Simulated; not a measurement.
# As2Mg2Dy2, PBE: a self-consistent calculation at fixed positions

Program: an electronic-structure code (development build), plane waves with its own PAW datasets. The cell is a known structure type with other elements put in, at an estimated volume. It was generated, and needn't be a real material.

## Input

Lengths are in Å, energies in eV and positions fractional. Keys for the starting density, mixing and convergence are left out.

```yaml
crystal:
  lattice:
    - [4.55909, 0.0, 0.0]
    - [0.0, 4.55909, 0.0]
    - [0.0, 0.0, 7.359364]
  atoms:
    - { symbol: As, position: [0.25, 0.25, 0.21441] }
    - { symbol: As, position: [0.75, 0.75, 0.78559] }
    - { symbol: Mg, position: [0.75, 0.25, 0.0] }
    - { symbol: Mg, position: [0.25, 0.75, 0.0] }
    - { symbol: Dy, position: [0.25, 0.25, 0.63048] }
    - { symbol: Dy, position: [0.75, 0.75, 0.36952] }
kpoints:
  mp_grid: { grid: [4, 4, 3], shift: [0.0, 0.0, 0.5] }
magnetization:
  spin_polarized: false
scf:
  occupations: { method: fermi_dirac }
  lower_state_search: "off"
hamiltonian:
  pseudopotentials: { kind: paw }
  xc: pbe
basis:
  ecutwfc: 420
```

## Result

- Free energy: -34767.5174 eV per cell, -5794.5862 eV per atom (its zero depends on the PAW datasets)
- Energy extrapolated to zero smearing: -34766.6880 eV per cell
- Valence electrons: 90
- k-points at the start of the run: 12
- Spin: not polarised

Electrons near each atom are the smooth valence density's integral over a sphere (radii in Å: As 1.40, Mg 1.40, Dy 1.40). The spheres may overlap, only waves up to 11 Å⁻¹ are summed, and the values aren't ionic charges.

| Atom | Electrons |
|---|---|
| As 1 | 14.06 |
| As 2 | 14.06 |
| Mg 3 | 8.95 |
| Mg 4 | 8.95 |
| Dy 5 | 17.84 |
| Dy 6 | 17.84 |

Long-wave Fourier components of the smooth valence density, as its integral over the cell times exp(-iG·r), in electrons:

| h k l | d, Å | Re | Im |
|---|---|---|---|
| 0 0 1 | 7.359 | -0.20 | 0.00 |
| 0 1 1 | 3.876 | -1.18 | 0.00 |
| 0 1 -1 | 3.876 | 1.18 | 0.00 |
| 1 0 1 | 3.876 | -1.18 | 0.00 |
| 1 0 -1 | 3.876 | 1.18 | 0.00 |
| 0 0 2 | 3.680 | -7.01 | 0.00 |
| 1 1 0 | 3.224 | -33.1 | 0.00 |
| 1 -1 0 | 3.224 | 33.1 | 0.00 |
| 1 1 1 | 2.953 | 26.7 | 0.00 |
| 1 1 -1 | 2.953 | 26.7 | 0.00 |
| 1 -1 1 | 2.953 | -26.7 | 0.00 |
| 1 -1 -1 | 2.953 | -26.7 | 0.00 |
| 0 1 2 | 2.863 | -33.0 | 0.00 |
| 0 1 -2 | 2.863 | 33.0 | 0.00 |

This state isn't known to be the ground state.
